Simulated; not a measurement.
# Se8Li6Co, PBE: a self-consistent calculation at fixed positions

Program: an electronic-structure code (development build), plane waves with its own PAW datasets. The cell is a known structure type with other elements put in, at an estimated volume. It was generated, and needn't be a real material.

## Input

Lengths are in Å, energies in eV and positions fractional. Keys for the starting density, mixing and convergence are left out.

```yaml
crystal:
  lattice:
    - [0.0, 5.03622662, 5.03622662]
    - [5.03622662, 0.0, 5.03622662]
    - [5.03622662, 5.03622662, 0.0]
  atoms:
    - { symbol: Se, position: [0.757, 0.243, 0.243] }
    - { symbol: Se, position: [0.243, 0.757, 0.243] }
    - { symbol: Se, position: [0.243, 0.757, 0.757] }
    - { symbol: Se, position: [0.757, 0.243, 0.757] }
    - { symbol: Se, position: [0.243, 0.243, 0.757] }
    - { symbol: Se, position: [0.757, 0.757, 0.243] }
    - { symbol: Se, position: [0.25, 0.25, 0.25] }
    - { symbol: Se, position: [0.75, 0.75, 0.75] }
    - { symbol: Li, position: [0.5, 0.0, 0.0] }
    - { symbol: Li, position: [0.5, 0.0, 0.5] }
    - { symbol: Li, position: [0.0, 0.5, 0.5] }
    - { symbol: Li, position: [0.0, 0.5, 0.0] }
    - { symbol: Li, position: [0.5, 0.5, 0.0] }
    - { symbol: Li, position: [0.0, 0.0, 0.5] }
    - { symbol: Co, position: [0.0, 0.0, 0.0], spin: 0.16 }
kpoints:
  mp_grid: { grid: [3, 3, 3], shift: [0.0, 0.0, 0.0] }
magnetization:
  spin_polarized: true
scf:
  occupations: { method: fermi_dirac, width: 0.0135 }
hamiltonian:
  pseudopotentials: { kind: paw }
  xc: pbe
basis:
  ecutwfc: 420
```

## Result

- Free energy: -50114.5770 eV per cell, -3340.9718 eV per atom (its zero depends on the PAW datasets)
- Valence electrons: 163
- Spin: collinear, with every site's spin moment under 0.01 μB

Electrons near each atom are the smooth valence density's integral over a sphere (radii in Å: Se 1.40, Li 1.40, Co 1.39). The spheres may overlap, only waves up to 11 Å⁻¹ are summed, and the values aren't ionic charges.

| Atom | Electrons |
|---|---|
| Se 1 | 14.93 |
| Se 2 | 14.93 |
| Se 3 | 14.93 |
| Se 4 | 14.93 |
| Se 5 | 14.93 |
| Se 6 | 14.93 |
| Se 7 | 14.90 |
| Se 8 | 14.90 |
| Li 9 | 3.14 |
| Li 10 | 3.14 |
| Li 11 | 3.14 |
| Li 12 | 3.14 |
| Li 13 | 3.14 |
| Li 14 | 3.14 |
| Co 15 | 16.75 |

Long-wave Fourier components of the smooth valence density, as its integral over the cell times exp(-iG·r), in electrons:

| h k l | d, Å | Re | Im |
|---|---|---|---|
| 0 0 1 | 5.815 | 19.3 | 0.00 |
| 0 1 0 | 5.815 | 19.3 | 0.00 |
| 1 0 0 | 5.815 | 19.3 | 0.00 |
| 1 1 1 | 5.815 | 19.3 | 0.00 |
| 0 1 1 | 5.036 | 10.3 | 0.00 |
| 1 0 1 | 5.036 | 10.3 | 0.00 |
| 1 1 0 | 5.036 | 10.3 | 0.00 |
| 0 1 -1 | 3.561 | 9.58 | 0.00 |
| 1 0 -1 | 3.561 | 9.58 | 0.00 |
| 1 1 2 | 3.561 | 9.58 | 0.00 |
| 1 -1 0 | 3.561 | 9.58 | 0.00 |
| 1 2 1 | 3.561 | 9.58 | 0.00 |
| 2 1 1 | 3.561 | 9.58 | 0.00 |
| 0 1 2 | 3.037 | 11.7 | 0.00 |

This state isn't known to be the ground state.
